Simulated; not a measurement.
# Mg9Tl9, a composed functional: a self-consistent calculation at fixed positions

Program: an electronic-structure code (development build), plane waves with its own PAW datasets. The cell is a slab in vacuum. It was generated, and needn't be a real material.

## Input

Lengths are in Å, energies in eV and positions fractional. Keys for the starting density, mixing and convergence are left out.

```yaml
crystal:
  lattice:
    - [5.029353, 0.0, 0.0]
    - [2.541592, -4.344976, 0.0]
    - [0.0, 0.0, 35.07059989]
  atoms:
    - { symbol: Mg, position: [0.977739, 0.878217, 0.24236825] }
    - { symbol: Mg, position: [0.590843, 0.558955, 0.30674268] }
    - { symbol: Mg, position: [0.309692, 0.267865, 0.35911269] }
    - { symbol: Mg, position: [0.960466, 0.914779, 0.41618558] }
    - { symbol: Mg, position: [0.620396, 0.59494, 0.48197065] }
    - { symbol: Mg, position: [0.228606, 0.285361, 0.54309297] }
    - { symbol: Mg, position: [0.948432, 0.910116, 0.60651107] }
    - { symbol: Mg, position: [0.660941, 0.635622, 0.66413595] }
    - { symbol: Mg, position: [0.324149, 0.259525, 0.73509638] }
    - { symbol: Tl, position: [0.250517, 0.248582, 0.2791531] }
    - { symbol: Tl, position: [0.915251, 0.93032, 0.33877392] }
    - { symbol: Tl, position: [0.587897, 0.583381, 0.38732241] }
    - { symbol: Tl, position: [0.314391, 0.233967, 0.44981902] }
    - { symbol: Tl, position: [0.94714, 0.914848, 0.51405186] }
    - { symbol: Tl, position: [0.614231, 0.570197, 0.57166916] }
    - { symbol: Tl, position: [0.292827, 0.274822, 0.63706655] }
    - { symbol: Tl, position: [0.965412, 0.917537, 0.70214744] }
    - { symbol: Tl, position: [0.719478, 0.533701, 0.75763175] }
kpoints:
  mp_grid: { grid: [4, 4, 1], shift: [0.0, 0.0, 0.0] }
magnetization:
  spin_polarized: false
scf:
  occupations: { method: fermi_dirac }
  lower_state_search: "off"
hamiltonian:
  pseudopotentials: { kind: paw }
  xc: { exchange: { pbe: 0.81, rpbe: 0.19 }, correlation: pbe }
efield:
  axis: 3
  dipole_correction: true
  amplitude: -0.213
basis:
  ecutwfc: 420
```

## Result

- Free energy: -120339.7433 eV per cell, -6685.5413 eV per atom (its zero depends on the PAW datasets)
- Energy extrapolated to zero smearing: -120339.6137 eV per cell
- Valence electrons: 207
- k-points at the start of the run: 10
- Spin: not polarised

Electrons near each atom are the smooth valence density's integral over a sphere (radii in Å: Mg 1.40, Tl 1.40). The spheres may overlap, only waves up to 11 Å⁻¹ are summed, and the values aren't ionic charges.

| Atom | Electrons |
|---|---|
| Mg 1 | 8.70 |
| Mg 2 | 8.91 |
| Mg 3 | 9.01 |
| Mg 4 | 8.91 |
| Mg 5 | 8.82 |
| Mg 6 | 8.86 |
| Mg 7 | 8.83 |
| Mg 8 | 8.86 |
| Mg 9 | 8.86 |
| Tl 10 | 11.37 |
| Tl 11 | 11.46 |
| Tl 12 | 11.43 |
| Tl 13 | 11.37 |
| Tl 14 | 11.37 |
| Tl 15 | 11.39 |
| Tl 16 | 11.36 |
| Tl 17 | 11.33 |
| Tl 18 | 11.29 |

Long-wave Fourier components of the smooth valence density, as its integral over the cell times exp(-iG·r), in electrons:

| h k l | d, Å | Re | Im |
|---|---|---|---|
| 0 0 1 | 35.071 | -119 | -0.03 |
| 0 0 2 | 17.535 | -18.2 | 6.08 |
| 0 0 3 | 11.690 | 38.3 | -5.60 |
| 0 0 4 | 8.768 | 12.0 | -6.02 |
| 0 0 5 | 7.014 | -14.7 | 11.3 |
| 0 0 6 | 5.845 | -11.7 | -2.59 |
| 0 0 7 | 5.010 | 2.08 | -3.90 |
| 0 0 8 | 4.384 | 16.6 | -1.13 |
| 1 1 0 | 4.365 | -2.82 | 6.32 |
| 0 1 0 | 4.345 | -4.70 | -0.31 |
| 1 0 0 | 4.341 | 4.03 | 2.71 |
| 1 1 1 | 4.331 | 9.29 | -11.9 |
| 1 1 -1 | 4.331 | -8.97 | 4.60 |
| 0 1 1 | 4.312 | 1.38 | -10.4 |

This state isn't known to be the ground state.
